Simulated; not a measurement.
# V2Cl2O2, r2SCAN: a self-consistent calculation at fixed positions

Program: an electronic-structure code (development build), plane waves with its own PAW datasets. The cell is strained, with displaced atoms. It was generated, and needn't be a real material.

## Input

Lengths are in Å, energies in eV and positions fractional. Keys for the starting density, mixing and convergence are left out.

```yaml
crystal:
  lattice:
    - [3.74086, 0.010916, -0.025321]
    - [0.00953, 3.262715, -0.01058]
    - [-0.052987, -0.025361, 7.836318]
  atoms:
    - { symbol: V, position: [0.015173, 0.502502, 0.134585] }
    - { symbol: V, position: [0.483257, 0.011027, 0.902905] }
    - { symbol: Cl, position: [0.01756, 0.007256, 0.348803] }
    - { symbol: Cl, position: [0.44678, 0.479157, 0.676527] }
    - { symbol: O, position: [0.016504, 0.982059, 0.956403] }
    - { symbol: O, position: [0.526961, 0.493908, 0.042425] }
kpoints:
  mp_grid: { grid: [5, 6, 3], shift: [0.5, 0.0, 0.0] }
magnetization:
  spin_polarized: true
scf:
  occupations: { method: fermi_dirac }
hamiltonian:
  pseudopotentials: { kind: paw }
  xc: r2scan
basis:
  ecutwfc: 500
```

## Result

- Free energy: -9146.0226 eV per cell, -1524.3371 eV per atom (its zero depends on the PAW datasets)
- Energy extrapolated to zero smearing: -9145.9918 eV per cell
- Valence electrons: 52
- k-points at the start of the run: 46
- Spin: collinear
- Total spin moment of the cell: about 4.0 μB

Electrons near each atom are the smooth valence density's integral over a sphere (radii in Å: V 1.40, Cl 1.28, O 0.95). The spheres may overlap, only waves up to 11 Å⁻¹ are summed, and the values aren't ionic charges. The spin moments are the program's own, from other spheres that don't overlap.

| Atom | Electrons | Spin moment, μB |
|---|---|---|
| V 1 | 12.47 | 1.67 |
| V 2 | 12.99 | 1.29 |
| Cl 3 | 6.30 | 0.00 |
| Cl 4 | 6.28 | 0.01 |
| O 5 | 5.82 | -0.01 |
| O 6 | 5.85 | 0.00 |

Long-wave Fourier components of the smooth valence density, as its integral over the cell times exp(-iG·r), in electrons:

| h k l | d, Å | Re | Im |
|---|---|---|---|
| 0 0 1 | 7.836 | 22.2 | -1.50 |
| 0 0 2 | 3.918 | 6.52 | 0.18 |
| 1 0 0 | 3.741 | 0.32 | -3.53 |
| 1 0 -1 | 3.393 | -3.06 | 15.8 |
| 1 0 1 | 3.358 | -0.84 | -16.0 |
| 0 1 0 | 3.263 | -0.06 | -0.82 |
| 0 1 -1 | 3.019 | 0.18 | -6.96 |
| 0 1 1 | 3.005 | 1.25 | 7.43 |
| 1 0 -2 | 2.724 | -3.06 | 6.34 |
| 1 0 2 | 2.687 | -2.66 | -4.76 |
| 0 0 3 | 2.612 | 3.04 | 1.68 |
| 0 1 -2 | 2.515 | 3.85 | -22.1 |
| 0 1 2 | 2.499 | 4.07 | 22.6 |
| 1 1 0 | 2.466 | -1.75 | 0.77 |

This state isn't known to be the ground state.
